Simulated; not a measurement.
# LiCoO2, a composed functional: a self-consistent calculation at fixed positions

Program: an electronic-structure code (development build), plane waves with its own PAW datasets. The cell matches entry 1550397 of the Crystallography Open Database, at 0.975 times its volume per atom.

## Input

Lengths are in Å, energies in eV and positions fractional. Keys for the starting density, mixing and convergence are left out.

```yaml
crystal:
  lattice:
    - [1.397173, 2.419972, 0.0]
    - [-1.397173, 2.419972, 0.0]
    - [0.0, -1.613315, 4.648618]
  atoms:
    - { symbol: Li, position: [0.5, 0.5, 0.5] }
    - { symbol: Co, position: [0.0, 0.0, 0.0], spin: 3.0 }
    - { symbol: O, position: [0.2592, 0.2592, 0.7776] }
    - { symbol: O, position: [0.7408, 0.7408, 0.2224] }
kpoints:
  mp_grid: { grid: [5, 5, 2], shift: [0, 0, 0] }
magnetization:
  spin_polarized: true
scf:
  occupations: { method: gaussian, width: 0.0237 }
hamiltonian:
  pseudopotentials: { kind: paw }
  xc: { preset: r2scan0, exx: 0.184 }
basis:
  ecutwfc: 500
```

## Result

The hybrid ran on the mesh above. Its free energy and density were then corrected to a 7×7×4 mesh, by adding the change that an r2SCAN run showed between the two meshes.

- Free energy: -6473.3183 eV per cell, -1618.3296 eV per atom (its zero depends on the PAW datasets)
- Valence electrons: 32
- k-points at the start of the run: 18
- Spin: collinear, with every site's spin moment under 0.01 μB

Electrons near each atom are the smooth valence density's integral over a sphere (radii in Å: Li 1.40, Co 1.39, O 0.95). The spheres may overlap, only waves up to 11 Å⁻¹ are summed, and the values aren't ionic charges.

| Atom | Electrons |
|---|---|
| Li 1 | 3.58 |
| Co 2 | 17.90 |
| O 3 | 5.82 |
| O 4 | 5.82 |

Long-wave Fourier components of the smooth valence density, as its integral over the cell times exp(-iG·r), in electrons:

| h k l | d, Å | Re | Im |
|---|---|---|---|
| 0 0 1 | 4.649 | 14.1 | 0.00 |
| 0 1 0 | 2.384 | 8.83 | 0.00 |
| 1 0 0 | 2.384 | 8.83 | 0.00 |
| 1 1 -1 | 2.384 | 8.84 | 0.00 |
| 0 0 2 | 2.324 | 5.48 | 0.00 |
| 0 1 -1 | 2.286 | 5.07 | 0.00 |
| 1 0 -1 | 2.286 | 5.07 | 0.00 |
| 1 1 0 | 2.286 | 5.07 | 0.00 |
| 1 1 -2 | 1.988 | 16.9 | 0.00 |
| 0 1 1 | 1.988 | 16.9 | 0.00 |
| 1 0 1 | 1.988 | 16.9 | 0.00 |
| 1 1 1 | 1.828 | 5.92 | 0.00 |
| 0 1 -2 | 1.828 | 5.92 | 0.00 |
| 1 0 -2 | 1.828 | 5.92 | 0.00 |

This state isn't known to be the ground state. A hybrid can settle in a wrong state on a partly filled d or f shell, so these values are doubtful.
